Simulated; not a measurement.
# F6KBiCl2, PBE: a self-consistent calculation at fixed positions

Program: an electronic-structure code (development build), plane waves with its own PAW datasets. The cell is a known structure type with other elements put in, at an estimated volume. It was generated, and needn't be a real material.

## Input

Lengths are in Å, energies in eV and positions fractional. Keys for the starting density, mixing and convergence are left out.

```yaml
crystal:
  lattice:
    - [0.0, 4.379507, 4.379507]
    - [4.379507, 0.0, 4.379507]
    - [4.379507, 4.379507, 0.0]
  atoms:
    - { symbol: F, position: [0.77, 0.23, 0.23] }
    - { symbol: F, position: [0.23, 0.77, 0.23] }
    - { symbol: F, position: [0.23, 0.77, 0.77] }
    - { symbol: F, position: [0.77, 0.23, 0.77] }
    - { symbol: F, position: [0.23, 0.23, 0.77] }
    - { symbol: F, position: [0.77, 0.77, 0.23] }
    - { symbol: K, position: [0.5, 0.5, 0.5] }
    - { symbol: Bi, position: [0.0, 0.0, 0.0] }
    - { symbol: Cl, position: [0.25, 0.25, 0.25] }
    - { symbol: Cl, position: [0.75, 0.75, 0.75] }
kpoints:
  mp_grid: { grid: [4, 4, 4], shift: [0.0, 0.0, 0.0] }
magnetization:
  spin_polarized: false
scf:
  occupations: { method: fermi_dirac }
  lower_state_search: "off"
hamiltonian:
  pseudopotentials: { kind: paw }
  xc: pbe
basis:
  ecutwfc: 420
```

## Result

- Free energy: -20940.5251 eV per cell, -2094.0525 eV per atom (its zero depends on the PAW datasets)
- Energy extrapolated to zero smearing: -20940.2986 eV per cell
- Valence electrons: 80
- k-points at the start of the run: 8
- Spin: not polarised

Electrons near each atom are the smooth valence density's integral over a sphere (radii in Å: F 0.96, K 1.40, Bi 1.40, Cl 1.28). The spheres may overlap, only waves up to 11 Å⁻¹ are summed, and the values aren't ionic charges.

| Atom | Electrons |
|---|---|
| F 1 | 6.69 |
| F 2 | 6.69 |
| F 3 | 6.69 |
| F 4 | 6.69 |
| F 5 | 6.69 |
| F 6 | 6.69 |
| K 7 | 8.00 |
| Bi 8 | 13.23 |
| Cl 9 | 5.89 |
| Cl 10 | 5.89 |

Long-wave Fourier components of the smooth valence density, as its integral over the cell times exp(-iG·r), in electrons:

| h k l | d, Å | Re | Im |
|---|---|---|---|
| 0 0 1 | 5.057 | 8.99 | 0.00 |
| 0 1 0 | 5.057 | 8.99 | 0.00 |
| 1 0 0 | 5.057 | 8.99 | 0.00 |
| 1 1 1 | 5.057 | 8.99 | 0.00 |
| 0 1 1 | 4.380 | 19.8 | 0.00 |
| 1 0 1 | 4.380 | 19.8 | 0.00 |
| 1 1 0 | 4.380 | 19.8 | 0.00 |
| 0 1 -1 | 3.097 | 9.89 | 0.00 |
| 1 0 -1 | 3.097 | 9.89 | 0.00 |
| 1 1 2 | 3.097 | 9.89 | 0.00 |
| 1 2 1 | 3.097 | 9.89 | 0.00 |
| 1 -1 0 | 3.097 | 9.89 | 0.00 |
| 2 1 1 | 3.097 | 9.89 | 0.00 |
| 1 1 -1 | 2.641 | 1.09 | 0.00 |

This state isn't known to be the ground state.
